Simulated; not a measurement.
# Sc2Ge2Pd2, PBE: a self-consistent calculation at fixed positions

Program: an electronic-structure code (development build), plane waves with its own PAW datasets. The cell is a known structure type with other elements put in, then strained and with its atoms displaced. It was generated, and needn't be a real material.

## Input

Lengths are in Å, energies in eV and positions fractional. Keys for the starting density, mixing and convergence are left out.

```yaml
crystal:
  lattice:
    - [2.155946, 3.688534, -0.006406]
    - [-2.083983, 3.646987, -0.060257]
    - [0.08557, -0.061158, 6.66559]
  atoms:
    - { symbol: Sc, position: [0.959993, 0.949083, 0.024236] }
    - { symbol: Sc, position: [0.972667, 0.009507, 0.499808] }
    - { symbol: Ge, position: [0.378009, 0.315467, 0.308047] }
    - { symbol: Ge, position: [0.726559, 0.657149, 0.842355] }
    - { symbol: Pd, position: [0.349237, 0.277508, 0.729057] }
    - { symbol: Pd, position: [0.68081, 0.64175, 0.262102] }
kpoints:
  mp_grid: { grid: [5, 5, 3], shift: [0.5, 0.5, 0.0] }
magnetization:
  spin_polarized: false
scf:
  occupations: { method: fermi_dirac }
hamiltonian:
  pseudopotentials: { kind: paw }
  xc: pbe
basis:
  ecutwfc: 420
```

## Result

- Free energy: -26810.7175 eV per cell, -4468.4529 eV per atom (its zero depends on the PAW datasets)
- Energy extrapolated to zero smearing: -26810.6600 eV per cell
- Valence electrons: 86
- k-points at the start of the run: 38
- Spin: not polarised

Electrons near each atom are the smooth valence density's integral over a sphere (radii in Å: Sc 1.40, Ge 1.40, Pd 1.40). The spheres may overlap, only waves up to 11 Å⁻¹ are summed, and the values aren't ionic charges.

| Atom | Electrons |
|---|---|
| Sc 1 | 9.77 |
| Sc 2 | 9.65 |
| Ge 3 | 13.39 |
| Ge 4 | 13.35 |
| Pd 5 | 17.44 |
| Pd 6 | 17.62 |

Long-wave Fourier components of the smooth valence density, as its integral over the cell times exp(-iG·r), in electrons:

| h k l | d, Å | Re | Im |
|---|---|---|---|
| 0 0 1 | 6.663 | -1.04 | -2.80 |
| 1 0 0 | 3.702 | -8.39 | 7.64 |
| 1 1 0 | 3.667 | -13.5 | 5.32 |
| 0 1 0 | 3.638 | -6.56 | -1.78 |
| 0 0 2 | 3.332 | -22.8 | 12.9 |
| 1 0 1 | 3.254 | 9.50 | 11.6 |
| 1 1 -1 | 3.238 | 2.29 | 2.52 |
| 0 1 -1 | 3.236 | -7.35 | 7.54 |
| 1 0 -1 | 3.218 | -3.42 | 6.36 |
| 1 1 1 | 3.188 | -7.10 | -11.4 |
| 0 1 1 | 3.152 | 4.93 | 14.8 |
| 0 1 -2 | 2.496 | 26.8 | 14.8 |
| 1 0 2 | 2.493 | 17.9 | -3.79 |
| 1 1 -2 | 2.489 | 21.3 | 9.62 |

This state isn't known to be the ground state.
